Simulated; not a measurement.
# Co2Ge2S, PBE: a self-consistent calculation at fixed positions

Program: an electronic-structure code (development build), plane waves with its own PAW datasets. The cell is a crystal's, with a point defect. It was generated, and needn't be a real material.

## Input

Lengths are in Å, energies in eV and positions fractional. Keys for the starting density, mixing and convergence are left out.

```yaml
crystal:
  lattice:
    - [4.619454, 0.028435, 0.020495]
    - [0.034176, 5.533655, -0.009468]
    - [0.003194, -0.005838, 3.378039]
  atoms:
    - { symbol: Co, position: [0.238708, 0.967139, 0.191935] }
    - { symbol: Co, position: [0.806538, 0.507105, 0.778682] }
    - { symbol: Ge, position: [0.058933, 0.398544, 0.266956] }
    - { symbol: Ge, position: [0.990407, 0.845954, 0.700944] }
    - { symbol: S, position: [0.554809, 0.113382, 0.774628] }
kpoints:
  mp_grid: { grid: [4, 3, 5], shift: [0.0, 0.5, 0.5] }
magnetization:
  spin_polarized: false
scf:
  occupations: { method: cold, width: 0.0159 }
  lower_state_search: "off"
hamiltonian:
  pseudopotentials: { kind: paw }
  xc: pbe
basis:
  ecutwfc: 420
```

## Result

- Free energy: -19741.7182 eV per cell, -3948.3436 eV per atom (its zero depends on the PAW datasets)
- Energy extrapolated to zero smearing: -19741.7183 eV per cell
- Valence electrons: 68
- k-points at the start of the run: 31
- Spin: not polarised

Electrons near each atom are the smooth valence density's integral over a sphere (radii in Å: Co 1.39, Ge 1.40, S 1.32). The spheres may overlap, only waves up to 11 Å⁻¹ are summed, and the values aren't ionic charges.

| Atom | Electrons |
|---|---|
| Co 1 | 17.14 |
| Co 2 | 17.24 |
| Ge 3 | 13.18 |
| Ge 4 | 13.64 |
| S 5 | 5.35 |

Long-wave Fourier components of the smooth valence density, as its integral over the cell times exp(-iG·r), in electrons:

| h k l | d, Å | Re | Im |
|---|---|---|---|
| 0 1 0 | 5.533 | 0.41 | 3.58 |
| 1 0 0 | 4.619 | 24.9 | -2.95 |
| 1 1 0 | 3.568 | -8.02 | -16.5 |
| 1 -1 0 | 3.525 | -8.23 | -27.1 |
| 0 0 1 | 3.378 | 3.44 | 3.35 |
| 0 1 -1 | 2.888 | 11.2 | 8.13 |
| 0 1 1 | 2.879 | -8.02 | -10.1 |
| 0 2 0 | 2.767 | 22.8 | 19.0 |
| 1 0 1 | 2.734 | -29.5 | -0.36 |
| 1 0 -1 | 2.720 | 23.7 | -3.62 |
| 1 1 1 | 2.455 | -10.8 | -3.23 |
| 1 1 -1 | 2.451 | 10.2 | -11.6 |
| 1 -1 1 | 2.447 | 11.7 | 1.14 |
| 1 -1 -1 | 2.431 | -16.6 | -10.5 |

This state isn't known to be the ground state.
